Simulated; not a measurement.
# Ru3Zr3Si3, PBE: a self-consistent calculation at fixed positions

Program: an electronic-structure code (development build), plane waves with its own PAW datasets. The cell is strained, with displaced atoms. It was generated, and needn't be a real material.

## Input

Lengths are in Å, energies in eV and positions fractional. Keys for the starting density, mixing and convergence are left out.

```yaml
crystal:
  lattice:
    - [3.36671, 5.822219, -0.001694]
    - [-3.359941, 5.818311, 0.003963]
    - [-0.003108, 0.00072, 3.696882]
  atoms:
    - { symbol: Ru, position: [0.243031, 0.75491, 0.992083] }
    - { symbol: Ru, position: [0.749956, 0.989364, 0.020327] }
    - { symbol: Ru, position: [0.001445, 0.25089, 0.022045] }
    - { symbol: Zr, position: [0.58635, 0.420709, 0.512616] }
    - { symbol: Zr, position: [0.428826, 0.998147, 0.510318] }
    - { symbol: Zr, position: [0.007829, 0.583266, 0.48085] }
    - { symbol: Si, position: [0.997358, 0.999363, 0.504438] }
    - { symbol: Si, position: [0.339702, 0.326499, 0.002593] }
    - { symbol: Si, position: [0.659402, 0.680583, 0.993535] }
kpoints:
  mp_grid: { grid: [3, 3, 5], shift: [0.0, 0.0, 0.0] }
magnetization:
  spin_polarized: false
scf:
  occupations: { method: fermi_dirac }
  lower_state_search: "off"
hamiltonian:
  pseudopotentials: { kind: paw }
  xc: pbe
basis:
  ecutwfc: 420
```

## Result

- Free energy: -32103.1578 eV per cell, -3567.0175 eV per atom (its zero depends on the PAW datasets)
- Energy extrapolated to zero smearing: -32103.0719 eV per cell
- Valence electrons: 96
- k-points at the start of the run: 23
- Spin: not polarised

Electrons near each atom are the smooth valence density's integral over a sphere (radii in Å: Ru 1.40, Zr 1.40, Si 1.40). The spheres may overlap, only waves up to 11 Å⁻¹ are summed, and the values aren't ionic charges.

| Atom | Electrons |
|---|---|
| Ru 1 | 15.29 |
| Ru 2 | 15.38 |
| Ru 3 | 15.24 |
| Zr 4 | 10.08 |
| Zr 5 | 10.17 |
| Zr 6 | 10.12 |
| Si 7 | 3.92 |
| Si 8 | 3.80 |
| Si 9 | 3.86 |

Long-wave Fourier components of the smooth valence density, as its integral over the cell times exp(-iG·r), in electrons:

| h k l | d, Å | Re | Im |
|---|---|---|---|
| 1 0 0 | 5.827 | 6.87 | 0.26 |
| 0 1 0 | 5.821 | 7.28 | 1.32 |
| 1 1 0 | 5.820 | 5.42 | 0.79 |
| 0 0 1 | 3.697 | 13.8 | -2.20 |
| 1 -1 0 | 3.363 | -14.1 | 8.96 |
| 2 1 0 | 3.363 | -12.7 | -9.15 |
| 1 2 0 | 3.359 | -16.4 | 9.45 |
| 1 0 -1 | 3.123 | 10.9 | 2.52 |
| 0 1 1 | 3.123 | 11.1 | -0.05 |
| 1 1 1 | 3.121 | 11.8 | 1.20 |
| 1 1 -1 | 3.120 | 10.7 | -1.60 |
| 1 0 1 | 3.120 | 14.1 | -3.29 |
| 0 1 -1 | 3.118 | 13.7 | 1.19 |
| 2 0 0 | 2.913 | 2.60 | -2.15 |

This state isn't known to be the ground state.
